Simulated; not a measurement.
# Ag7I4CsCl4, a composed functional: a self-consistent calculation at fixed positions

Program: an electronic-structure code (development build), plane waves with its own PAW datasets. The system is an isolated atom, molecule or cluster in a periodic box.

## Input

Lengths are in Å, energies in eV and positions fractional. Keys for the starting density, mixing and convergence are left out.

```yaml
crystal:
  lattice:
    - [15.72454, 0.0, 0.0]
    - [0.0, 15.50486, 0.0]
    - [0.0, 0.0, 14.650773]
  atoms:
    - { symbol: Ag, position: [0.468926624, 0.760582944, 0.611642369] }
    - { symbol: I, position: [0.568101205, 0.66301479, 0.344431517] }
    - { symbol: Ag, position: [0.763927719, 0.445068332, 0.420453344] }
    - { symbol: Ag, position: [0.664144849, 0.520118603, 0.746625788] }
    - { symbol: I, position: [0.33217182, 0.679023238, 0.532325691] }
    - { symbol: Ag, position: [0.236072281, 0.553701179, 0.599091281] }
    - { symbol: Cs, position: [0.504022622, 0.490777728, 0.521718195] }
    - { symbol: I, position: [0.635204605, 0.368305523, 0.334807185] }
    - { symbol: I, position: [0.347308059, 0.447743459, 0.332595502] }
    - { symbol: Ag, position: [0.541496605, 0.239417056, 0.400781785] }
    - { symbol: Ag, position: [0.44478507, 0.579563271, 0.253374212] }
    - { symbol: Cl, position: [0.722550322, 0.49048261, 0.589502565] }
    - { symbol: Cl, position: [0.568385316, 0.64930615, 0.678787179] }
    - { symbol: Ag, position: [0.438957541, 0.32305381, 0.727956154] }
    - { symbol: Cl, position: [0.498137732, 0.274394595, 0.570241192] }
    - { symbol: Cl, position: [0.345291367, 0.434681392, 0.671799963] }
kpoints:
  mp_grid: { grid: [1, 1, 1], shift: [0.0, 0.0, 0.0] }
magnetization:
  spin_polarized: false
scf:
  occupations: { method: fermi_dirac }
  lower_state_search: "off"
hamiltonian:
  pseudopotentials: { kind: paw }
  xc: { exchange: r2scan, correlation: pbesol }
basis:
  ecutwfc: 500
```

## Result

- Free energy: -93482.2972 eV per cell, -5842.6436 eV per atom (its zero depends on the PAW datasets)
- Energy extrapolated to zero smearing: -93482.2952 eV per cell
- Valence electrons: 238
- k-points at the start of the run: 1
- Spin: not polarised

Electrons near each atom are the smooth valence density's integral over a sphere (radii in Å: Ag 1.40, I 1.40, Cs 1.40, Cl 1.28). The spheres may overlap, only waves up to 11 Å⁻¹ are summed, and the values aren't ionic charges.

| Atom | Electrons |
|---|---|
| Ag 1 | 17.85 |
| I 2 | 15.11 |
| Ag 3 | 17.85 |
| Ag 4 | 17.78 |
| I 5 | 15.13 |
| Ag 6 | 17.84 |
| Cs 7 | 6.70 |
| I 8 | 15.14 |
| I 9 | 15.10 |
| Ag 10 | 17.85 |
| Ag 11 | 17.91 |
| Cl 12 | 6.23 |
| Cl 13 | 6.22 |
| Ag 14 | 17.86 |
| Cl 15 | 6.22 |
| Cl 16 | 6.25 |

Long-wave Fourier components of the smooth valence density, as its integral over the cell times exp(-iG·r), in electrons:

| h k l | d, Å | Re | Im |
|---|---|---|---|
| 1 0 0 | 15.725 | -148 | -0.89 |
| 0 1 0 | 15.505 | -146 | 1.38 |
| 0 0 1 | 14.651 | -133 | 1.86 |
| 1 1 0 | 11.040 | 94.3 | -3.09 |
| 1 -1 0 | 11.040 | 49.0 | -3.19 |
| 1 0 1 | 10.719 | 89.6 | 9.34 |
| 1 0 -1 | 10.719 | 58.8 | -0.23 |
| 0 1 1 | 10.649 | 61.4 | -1.53 |
| 0 1 -1 | 10.649 | 85.0 | -7.08 |
| 1 1 1 | 8.817 | -50.9 | -20.8 |
| 1 1 -1 | 8.817 | -51.1 | 20.7 |
| 1 -1 1 | 8.817 | 0.51 | -0.69 |
| 1 -1 -1 | 8.817 | -0.95 | -3.40 |
| 2 0 0 | 7.862 | 19.0 | 5.46 |

This state isn't known to be the ground state.
